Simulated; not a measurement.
# PdI2Cs2Br4, LDA: a self-consistent calculation at fixed positions

Program: an electronic-structure code (development build), plane waves with its own PAW datasets. The cell is a slab in vacuum. It was generated, and needn't be a real material.

## Input

Lengths are in Å, energies in eV and positions fractional. Keys for the starting density, mixing and convergence are left out.

```yaml
crystal:
  lattice:
    - [7.597918, 0.0, 0.0]
    - [-2.639082, 7.185645, 0.0]
    - [0.0, 0.0, 21.3568364]
  atoms:
    - { symbol: Pd, position: [0.763129, 0.233525, 0.49758979] }
    - { symbol: I, position: [0.938715, 0.042968, 0.60200098] }
    - { symbol: I, position: [0.560398, 0.413131, 0.39799902] }
    - { symbol: Cs, position: [0.142918, 0.853541, 0.43364149] }
    - { symbol: Cs, position: [0.418716, 0.600396, 0.58600538] }
    - { symbol: Br, position: [0.887422, 0.540846, 0.56325035] }
    - { symbol: Br, position: [0.465344, 0.120075, 0.56547094] }
    - { symbol: Br, position: [0.654406, 0.925329, 0.44906857] }
    - { symbol: Br, position: [0.076812, 0.337672, 0.44564472] }
kpoints:
  mp_grid: { grid: [3, 3, 1], shift: [0.5, 0.0, 0.0] }
magnetization:
  spin_polarized: false
scf:
  occupations: { method: gaussian, width: 0.2861 }
  lower_state_search: "off"
hamiltonian:
  pseudopotentials: { kind: paw }
  xc: lda
efield:
  axis: 3
  dipole_correction: true
  amplitude: -0.08
basis:
  ecutwfc: 420
```

## Result

- Free energy: -43347.5575 eV per cell, -4816.3953 eV per atom (its zero depends on the PAW datasets)
- Energy extrapolated to zero smearing: -43347.4374 eV per cell
- Valence electrons: 98
- k-points at the start of the run: 5
- Spin: not polarised

Electrons near each atom are the smooth valence density's integral over a sphere (radii in Å: Pd 1.40, I 1.40, Cs 1.40, Br 1.40). The spheres may overlap, only waves up to 11 Å⁻¹ are summed, and the values aren't ionic charges.

| Atom | Electrons |
|---|---|
| Pd 1 | 17.08 |
| I 2 | 14.95 |
| I 3 | 14.95 |
| Cs 4 | 6.66 |
| Cs 5 | 6.65 |
| Br 6 | 5.98 |
| Br 7 | 5.99 |
| Br 8 | 6.03 |
| Br 9 | 6.00 |

Long-wave Fourier components of the smooth valence density, as its integral over the cell times exp(-iG·r), in electrons:

| h k l | d, Å | Re | Im |
|---|---|---|---|
| 0 0 1 | 21.357 | -86.0 | 1.66 |
| 0 0 2 | 10.678 | 55.2 | -2.11 |
| 0 1 0 | 7.186 | 2.77 | -23.8 |
| 1 0 0 | 7.132 | 0.23 | 23.8 |
| 0 0 3 | 7.119 | -18.7 | 0.88 |
| 0 1 1 | 6.811 | -5.04 | 32.7 |
| 0 1 -1 | 6.811 | -0.62 | 11.0 |
| 1 0 1 | 6.765 | -1.34 | -11.2 |
| 1 0 -1 | 6.765 | -0.09 | -32.7 |
| 1 -1 0 | 6.253 | -1.59 | 1.68 |
| 1 -1 1 | 6.001 | -5.24 | -0.29 |
| 1 -1 -1 | 6.001 | 15.8 | -3.81 |
| 0 1 2 | 5.962 | 6.23 | -32.9 |
| 0 1 -2 | 5.962 | -0.33 | -0.97 |

This state isn't known to be the ground state.
